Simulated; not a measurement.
# Mn2S4Cs4, a composed functional: a self-consistent calculation at fixed positions

Program: an electronic-structure code (development build), plane waves with its own PAW datasets. The cell is strained, with displaced atoms. It was generated, and needn't be a real material.

## Input

Lengths are in Å, energies in eV and positions fractional. Keys for the starting density, mixing and convergence are left out.

```yaml
crystal:
  lattice:
    - [-0.158185, 0.021845, 6.564117]
    - [7.237162, -0.037914, -0.187163]
    - [3.663249, 6.933906, -3.352172]
  atoms:
    - { symbol: Mn, position: [0.252804, 0.002223, 0.000194] }
    - { symbol: Mn, position: [0.754893, 0.002688, 0.005352] }
    - { symbol: S, position: [0.91509, 0.275614, 0.805933] }
    - { symbol: S, position: [0.08639, 0.72765, 0.187473] }
    - { symbol: S, position: [0.59931, 0.078537, 0.189322] }
    - { symbol: S, position: [0.40497, 0.928312, 0.800766] }
    - { symbol: Cs, position: [0.148188, 0.189354, 0.297836] }
    - { symbol: Cs, position: [0.844417, 0.808657, 0.702002] }
    - { symbol: Cs, position: [0.348403, 0.48628, 0.697808] }
    - { symbol: Cs, position: [0.651315, 0.503023, 0.303469] }
kpoints:
  mp_grid: { grid: [3, 3, 3], shift: [0.5, 0.0, 0.5] }
magnetization:
  spin_polarized: false
scf:
  occupations: { method: gaussian, width: 0.1955 }
  lower_state_search: "off"
hamiltonian:
  pseudopotentials: { kind: paw }
  xc:
    exchange: { pbe: { weight: 1.0, kappa: 0.46, mu: 0.2259 } }
    correlation: pbe
basis:
  ecutwfc: 420
```

## Result

- Free energy: -34042.4188 eV per cell, -3404.2419 eV per atom (its zero depends on the PAW datasets)
- Energy extrapolated to zero smearing: -34042.2638 eV per cell
- Valence electrons: 90
- k-points at the start of the run: 14
- Spin: not polarised

Electrons near each atom are the smooth valence density's integral over a sphere (radii in Å: Mn 1.40, S 1.32, Cs 1.40). The spheres may overlap, only waves up to 11 Å⁻¹ are summed, and the values aren't ionic charges.

| Atom | Electrons |
|---|---|
| Mn 1 | 14.22 |
| Mn 2 | 14.23 |
| S 3 | 5.23 |
| S 4 | 5.23 |
| S 5 | 5.26 |
| S 6 | 5.22 |
| Cs 7 | 6.68 |
| Cs 8 | 6.68 |
| Cs 9 | 6.68 |
| Cs 10 | 6.68 |

Long-wave Fourier components of the smooth valence density, as its integral over the cell times exp(-iG·r), in electrons:

| h k l | d, Å | Re | Im |
|---|---|---|---|
| 0 0 1 | 6.963 | 26.4 | -0.24 |
| 0 1 0 | 6.443 | 26.4 | -1.03 |
| 0 1 1 | 6.391 | 26.6 | -0.75 |
| 1 0 0 | 5.947 | 0.55 | 0.22 |
| 1 0 -1 | 5.918 | -0.19 | 0.32 |
| 1 -1 -1 | 4.983 | 0.12 | -0.23 |
| 1 1 0 | 4.741 | -0.74 | 0.10 |
| 1 -1 0 | 4.075 | 2.38 | -0.12 |
| 1 -1 -2 | 4.030 | -3.04 | -0.44 |
| 0 1 -1 | 3.924 | 31.3 | 0.13 |
| 1 1 -1 | 3.923 | 1.12 | 1.17 |
| 1 1 1 | 3.916 | -1.31 | -0.47 |
| 0 1 2 | 3.889 | 30.8 | -1.14 |
| 1 0 1 | 3.800 | 1.30 | -0.24 |

This state isn't known to be the ground state.
